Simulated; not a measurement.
# Pr4Cu2S8, PBE: a self-consistent calculation at fixed positions

Program: an electronic-structure code (development build), plane waves with its own PAW datasets. The cell is disordered. It was generated, and needn't be a real material.

## Input

Lengths are in Å, energies in eV and positions fractional. Keys for the starting density, mixing and convergence are left out.

```yaml
crystal:
  lattice:
    - [8.301758, -0.289256, 0.568848]
    - [0.171367, 8.023949, 0.956063]
    - [-0.723716, -0.473039, 5.717551]
  atoms:
    - { symbol: Pr, position: [0.101234, 0.209759, 0.653864] }
    - { symbol: Pr, position: [0.43336, 0.869794, 0.3054] }
    - { symbol: Pr, position: [0.989561, 0.917601, 0.157338] }
    - { symbol: Pr, position: [0.687184, 0.487367, 0.421886] }
    - { symbol: Cu, position: [0.360423, 0.276984, 0.22252] }
    - { symbol: Cu, position: [0.656626, 0.286605, 0.930567] }
    - { symbol: S, position: [0.64271, 0.958274, 0.874325] }
    - { symbol: S, position: [0.843874, 0.781661, 0.688576] }
    - { symbol: S, position: [0.982429, 0.545617, 0.975048] }
    - { symbol: S, position: [0.58104, 0.647019, 0.898599] }
    - { symbol: S, position: [0.14643, 0.800309, 0.68366] }
    - { symbol: S, position: [0.728629, 0.103296, 0.418661] }
    - { symbol: S, position: [0.339012, 0.562213, 0.641451] }
    - { symbol: S, position: [0.062088, 0.567543, 0.409703] }
kpoints:
  mp_grid: { grid: [2, 3, 3], shift: [0.5, 0.0, 0.5] }
magnetization:
  spin_polarized: false
scf:
  occupations: { method: fermi_dirac }
  lower_state_search: "off"
hamiltonian:
  pseudopotentials: { kind: paw }
  xc: pbe
basis:
  ecutwfc: 420
```

## Result

- Free energy: -48204.7770 eV per cell, -3443.1984 eV per atom (its zero depends on the PAW datasets)
- Energy extrapolated to zero smearing: -48203.6487 eV per cell
- Valence electrons: 138
- k-points at the start of the run: 9
- Spin: not polarised

Electrons near each atom are the smooth valence density's integral over a sphere (radii in Å: Pr 1.40, Cu 1.40, S 1.32). The spheres may overlap, only waves up to 11 Å⁻¹ are summed, and the values aren't ionic charges.

| Atom | Electrons |
|---|---|
| Pr 1 | 10.27 |
| Pr 2 | 10.29 |
| Pr 3 | 10.30 |
| Pr 4 | 10.28 |
| Cu 5 | 18.04 |
| Cu 6 | 18.01 |
| S 7 | 5.13 |
| S 8 | 5.12 |
| S 9 | 5.03 |
| S 10 | 5.10 |
| S 11 | 5.17 |
| S 12 | 5.13 |
| S 13 | 5.09 |
| S 14 | 5.14 |

Long-wave Fourier components of the smooth valence density, as its integral over the cell times exp(-iG·r), in electrons:

| h k l | d, Å | Re | Im |
|---|---|---|---|
| 1 0 0 | 8.314 | -11.2 | 7.46 |
| 0 1 0 | 8.078 | -4.24 | -15.2 |
| 1 -1 0 | 5.804 | 5.95 | -18.6 |
| 1 1 0 | 5.784 | 7.03 | 12.2 |
| 0 0 1 | 5.771 | 3.67 | -9.37 |
| 1 0 -1 | 4.866 | 5.47 | 0.57 |
| 0 1 1 | 4.770 | -2.29 | -15.7 |
| 1 0 1 | 4.625 | -21.1 | 23.9 |
| 0 1 -1 | 4.624 | 8.77 | -6.06 |
| 1 -1 -1 | 4.224 | 7.42 | -3.89 |
| 2 0 0 | 4.157 | 0.32 | -12.1 |
| 1 1 -1 | 4.114 | 0.04 | 2.36 |
| 1 1 1 | 4.056 | 14.9 | 24.5 |
| 0 2 0 | 4.039 | -20.1 | 15.1 |

This state isn't known to be the ground state.
